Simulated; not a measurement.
# As4Pa2, PBE with spin-orbit coupling: a self-consistent calculation at fixed positions

Program: an electronic-structure code (development build), plane waves with its own PAW datasets. The cell is strained, with displaced atoms. It was generated, and needn't be a real material.

## Input

Lengths are in Å, energies in eV and positions fractional. Keys for the starting density, mixing and convergence are left out.

```yaml
crystal:
  lattice:
    - [3.896063, 0.075986, 0.012761]
    - [0.075986, 3.858308, -0.074759]
    - [0.026137, -0.153116, 8.208005]
  atoms:
    - { symbol: As, position: [0.008333, 0.520974, 0.333934] }
    - { symbol: As, position: [0.488321, 0.998076, 0.669139] }
    - { symbol: As, position: [0.000533, 0.01121, 0.001127] }
    - { symbol: As, position: [0.497036, 0.505079, 0.999727] }
    - { symbol: Pa, position: [0.991249, 0.492951, 0.731408] }
    - { symbol: Pa, position: [0.506611, 0.972648, 0.27171] }
kpoints:
  mp_grid: { grid: [5, 5, 3], shift: [0.5, 0.0, 0.0] }
magnetization:
  noncollinear: true
  spin_orbit: true
scf:
  occupations: { method: fermi_dirac, width: 0.0201 }
hamiltonian:
  pseudopotentials: { kind: paw_fr }
  xc: pbe
basis:
  ecutwfc: 420
```

## Result

- Free energy: -46883.1562 eV per cell, -7813.8594 eV per atom (its zero depends on the PAW datasets)
- Energy extrapolated to zero smearing: -46883.1537 eV per cell
- Valence electrons: 86
- k-points at the start of the run: 38
- Spin: spinor wavefunctions, with every site's spin moment under 0.01 μB

Electrons near each atom are the smooth valence density's integral over a sphere (radii in Å: As 1.40, Pa 1.40). The spheres may overlap, only waves up to 11 Å⁻¹ are summed, and the values aren't ionic charges.

| Atom | Electrons |
|---|---|
| As 1 | 14.44 |
| As 2 | 14.42 |
| As 3 | 14.25 |
| As 4 | 14.27 |
| Pa 5 | 9.81 |
| Pa 6 | 9.83 |

Long-wave Fourier components of the smooth valence density, as its integral over the cell times exp(-iG·r), in electrons:

| h k l | d, Å | Re | Im |
|---|---|---|---|
| 0 0 1 | 8.203 | 11.4 | 0.09 |
| 0 0 2 | 4.102 | -2.67 | 0.39 |
| 1 0 0 | 3.894 | 0.01 | -1.05 |
| 0 1 0 | 3.854 | -0.02 | 2.14 |
| 0 1 -1 | 3.541 | -2.49 | -8.58 |
| 1 0 1 | 3.528 | 0.06 | -7.03 |
| 1 0 -1 | 3.507 | -0.20 | 7.84 |
| 0 1 1 | 3.438 | 2.43 | 6.12 |
| 0 1 -2 | 2.864 | 0.98 | 13.3 |
| 1 0 2 | 2.835 | 0.11 | 14.6 |
| 1 0 -2 | 2.813 | 0.43 | -14.5 |
| 1 1 0 | 2.795 | -7.89 | -0.84 |
| 0 1 2 | 2.757 | -1.51 | -16.2 |
| 0 0 3 | 2.734 | 40.5 | -0.79 |

This state isn't known to be the ground state.
